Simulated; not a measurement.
# FeBe15S16, r2SCAN: a self-consistent calculation at fixed positions

Program: an electronic-structure code (development build), plane waves with its own PAW datasets. The cell is a crystal's, with a point defect. It was generated, and needn't be a real material.

## Input

Lengths are in Å, energies in eV and positions fractional. Keys for the starting density, mixing and convergence are left out.

```yaml
crystal:
  lattice:
    - [-4.90426246, 4.90426246, 4.90426246]
    - [4.90426246, -4.90426246, 4.90426246]
    - [4.90426246, 4.90426246, -4.90426246]
  atoms:
    - { symbol: Fe, position: [0.0, 0.0, 0.0], spin: 5.0 }
    - { symbol: Be, position: [0.0, 0.25, 0.75] }
    - { symbol: Be, position: [0.0, 0.5, 0.5] }
    - { symbol: Be, position: [0.0, 0.75, 0.25] }
    - { symbol: Be, position: [0.25, 0.0, 0.75] }
    - { symbol: Be, position: [0.25, 0.25, 0.5] }
    - { symbol: Be, position: [0.25, 0.5, 0.25] }
    - { symbol: Be, position: [0.25, 0.75, 0.0] }
    - { symbol: Be, position: [0.5, 0.0, 0.5] }
    - { symbol: Be, position: [0.5, 0.25, 0.25] }
    - { symbol: Be, position: [0.5, 0.5, 0.0] }
    - { symbol: Be, position: [0.5, 0.75, 0.75] }
    - { symbol: Be, position: [0.75, 0.0, 0.25] }
    - { symbol: Be, position: [0.75, 0.25, 0.0] }
    - { symbol: Be, position: [0.75, 0.5, 0.75] }
    - { symbol: Be, position: [0.75, 0.75, 0.5] }
    - { symbol: S, position: [0.25, 0.25, 0.25] }
    - { symbol: S, position: [0.25, 0.5, 0.0] }
    - { symbol: S, position: [0.25, 0.75, 0.75] }
    - { symbol: S, position: [0.25, 0.0, 0.5] }
    - { symbol: S, position: [0.5, 0.25, 0.0] }
    - { symbol: S, position: [0.5, 0.5, 0.75] }
    - { symbol: S, position: [0.5, 0.75, 0.5] }
    - { symbol: S, position: [0.5, 0.0, 0.25] }
    - { symbol: S, position: [0.75, 0.25, 0.75] }
    - { symbol: S, position: [0.75, 0.5, 0.5] }
    - { symbol: S, position: [0.75, 0.75, 0.25] }
    - { symbol: S, position: [0.75, 0.0, 0.0] }
    - { symbol: S, position: [0.0, 0.25, 0.5] }
    - { symbol: S, position: [0.0, 0.5, 0.25] }
    - { symbol: S, position: [0.0, 0.75, 0.0] }
    - { symbol: S, position: [0.0, 0.0, 0.75] }
kpoints:
  mp_grid: { grid: [3, 3, 3], shift: [0.0, 0.0, 0.0] }
magnetization:
  spin_polarized: true
scf:
  occupations: { method: fermi_dirac }
hamiltonian:
  pseudopotentials: { kind: paw }
  xc: r2scan
basis:
  ecutwfc: 500
total_charge: 1
```

## Result

- Free energy: -20421.7187 eV per cell, -638.1787 eV per atom (its zero depends on the PAW datasets)
- Energy extrapolated to zero smearing: -20421.7145 eV per cell
- Valence electrons: 141
- k-points at the start of the run: 4
- Spin: collinear
- Total spin moment of the cell: about 5.0 μB

Electrons near each atom are the smooth valence density's integral over a sphere (radii in Å: Fe 1.40, Be 1.31, S 1.32). The spheres may overlap, only waves up to 11 Å⁻¹ are summed, and the values aren't ionic charges. The spin moments are the program's own, from other spheres that don't overlap.

| Atom | Electrons | Spin moment, μB |
|---|---|---|
| Fe 1 | 16.19 | 3.38 |
| Be 2 | 2.26 | 0.01 |
| Be 3 | 2.27 | 0.00 |
| Be 4 | 2.26 | 0.01 |
| Be 5 | 2.26 | 0.01 |
| Be 6 | 2.26 | 0.01 |
| Be 7 | 2.26 | 0.01 |
| Be 8 | 2.26 | 0.01 |
| Be 9 | 2.27 | 0.00 |
| Be 10 | 2.26 | 0.01 |
| Be 11 | 2.27 | 0.00 |
| Be 12 | 2.26 | 0.01 |
| Be 13 | 2.26 | 0.01 |
| Be 14 | 2.26 | 0.01 |
| Be 15 | 2.26 | 0.01 |
| Be 16 | 2.26 | 0.01 |
| S 17 | 5.66 | 0.11 |
| S 18 | 5.57 | 0.01 |
| S 19 | 5.57 | 0.01 |
| S 20 | 5.57 | 0.01 |
| S 21 | 5.57 | 0.01 |
| S 22 | 5.57 | 0.01 |
| S 23 | 5.57 | 0.01 |
| S 24 | 5.57 | 0.01 |
| S 25 | 5.57 | 0.01 |
| S 26 | 5.57 | 0.01 |
| S 27 | 5.57 | 0.01 |
| S 28 | 5.66 | 0.11 |
| S 29 | 5.57 | 0.01 |
| S 30 | 5.57 | 0.01 |
| S 31 | 5.66 | 0.11 |
| S 32 | 5.66 | 0.11 |

Long-wave Fourier components of the smooth valence density, as its integral over the cell times exp(-iG·r), in electrons:

| h k l | d, Å | Re | Im |
|---|---|---|---|
| 0 1 -1 | 6.936 | 13.1 | 0.00 |
| 1 0 0 | 6.936 | 13.1 | 0.00 |
| 0 0 1 | 6.936 | 13.1 | 0.00 |
| 0 1 0 | 6.936 | 13.1 | 0.00 |
| 1 0 -1 | 6.936 | 13.1 | 0.00 |
| 1 -1 0 | 6.936 | 13.1 | 0.00 |
| 1 1 -1 | 4.904 | 12.5 | 0.00 |
| 1 -1 1 | 4.904 | 12.5 | 0.00 |
| 1 -1 -1 | 4.904 | 12.5 | 0.00 |
| 0 1 1 | 4.004 | 11.9 | -0.11 |
| 0 1 -2 | 4.004 | 11.9 | -0.11 |
| 0 2 -1 | 4.004 | 11.9 | 0.11 |
| 1 0 1 | 4.004 | 11.9 | -0.11 |
| 1 0 -2 | 4.004 | 11.9 | -0.11 |

This state isn't known to be the ground state.
